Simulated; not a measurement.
# Hg2Br2Cs2S6, r2SCAN: a self-consistent calculation at fixed positions

Program: an electronic-structure code (development build), plane waves with its own PAW datasets. The cell is a known structure type with other elements put in, then strained and with its atoms displaced. It was generated, and needn't be a real material.

## Input

Lengths are in Å, energies in eV and positions fractional. Keys for the starting density, mixing and convergence are left out.

```yaml
crystal:
  lattice:
    - [4.395609, -0.003905, 0.008628]
    - [2.204784, -7.885267, 0.014666]
    - [-0.022364, 0.015014, -11.434593]
  atoms:
    - { symbol: Hg, position: [0.467795, 0.075503, 0.74892] }
    - { symbol: Hg, position: [0.540459, 0.907086, 0.249753] }
    - { symbol: Br, position: [0.994731, 0.997273, 0.993149] }
    - { symbol: Br, position: [0.028831, 0.99212, 0.495444] }
    - { symbol: Cs, position: [0.747214, 0.520653, 0.756891] }
    - { symbol: Cs, position: [0.232055, 0.482074, 0.247966] }
    - { symbol: S, position: [0.352428, 0.261599, 0.938176] }
    - { symbol: S, position: [0.626921, 0.748929, 0.456172] }
    - { symbol: S, position: [0.610465, 0.744572, 0.049634] }
    - { symbol: S, position: [0.386733, 0.25442, 0.555364] }
    - { symbol: S, position: [0.049249, 0.876081, 0.748613] }
    - { symbol: S, position: [0.931864, 0.128347, 0.2457] }
kpoints:
  mp_grid: { grid: [4, 3, 2], shift: [0.5, 0.0, 0.0] }
magnetization:
  spin_polarized: false
scf:
  occupations: { method: fermi_dirac }
  lower_state_search: "off"
hamiltonian:
  pseudopotentials: { kind: paw }
  xc: r2scan
basis:
  ecutwfc: 500
```

## Result

- Free energy: -50046.5256 eV per cell, -4170.5438 eV per atom (its zero depends on the PAW datasets)
- Energy extrapolated to zero smearing: -50046.2894 eV per cell
- Valence electrons: 108
- k-points at the start of the run: 12
- Spin: not polarised

Electrons near each atom are the smooth valence density's integral over a sphere (radii in Å: Hg 1.40, Br 1.40, Cs 1.40, S 1.32). The spheres may overlap, only waves up to 11 Å⁻¹ are summed, and the values aren't ionic charges.

| Atom | Electrons |
|---|---|
| Hg 1 | 18.49 |
| Hg 2 | 18.45 |
| Br 3 | 5.73 |
| Br 4 | 5.74 |
| Cs 5 | 6.68 |
| Cs 6 | 6.67 |
| S 7 | 4.99 |
| S 8 | 4.97 |
| S 9 | 4.98 |
| S 10 | 4.98 |
| S 11 | 5.05 |
| S 12 | 5.01 |

Long-wave Fourier components of the smooth valence density, as its integral over the cell times exp(-iG·r), in electrons:

| h k l | d, Å | Re | Im |
|---|---|---|---|
| 0 0 1 | 11.434 | 0.33 | 0.90 |
| 0 1 0 | 7.883 | 36.2 | 2.11 |
| 0 1 -1 | 6.498 | -16.4 | -1.20 |
| 0 1 1 | 6.482 | 14.9 | 0.86 |
| 0 0 2 | 5.717 | -30.8 | 0.50 |
| 0 1 -2 | 4.634 | -14.4 | -0.27 |
| 0 1 2 | 4.622 | -13.9 | -0.64 |
| 1 1 0 | 4.236 | -26.1 | -1.19 |
| 1 0 0 | 4.232 | -24.9 | 0.23 |
| 1 1 -1 | 3.978 | 6.59 | 0.07 |
| 1 0 -1 | 3.973 | -3.16 | 1.08 |
| 1 1 1 | 3.966 | -6.39 | -0.52 |
| 1 0 1 | 3.965 | 4.30 | -0.46 |
| 0 2 0 | 3.942 | 16.5 | 2.41 |

This state isn't known to be the ground state.
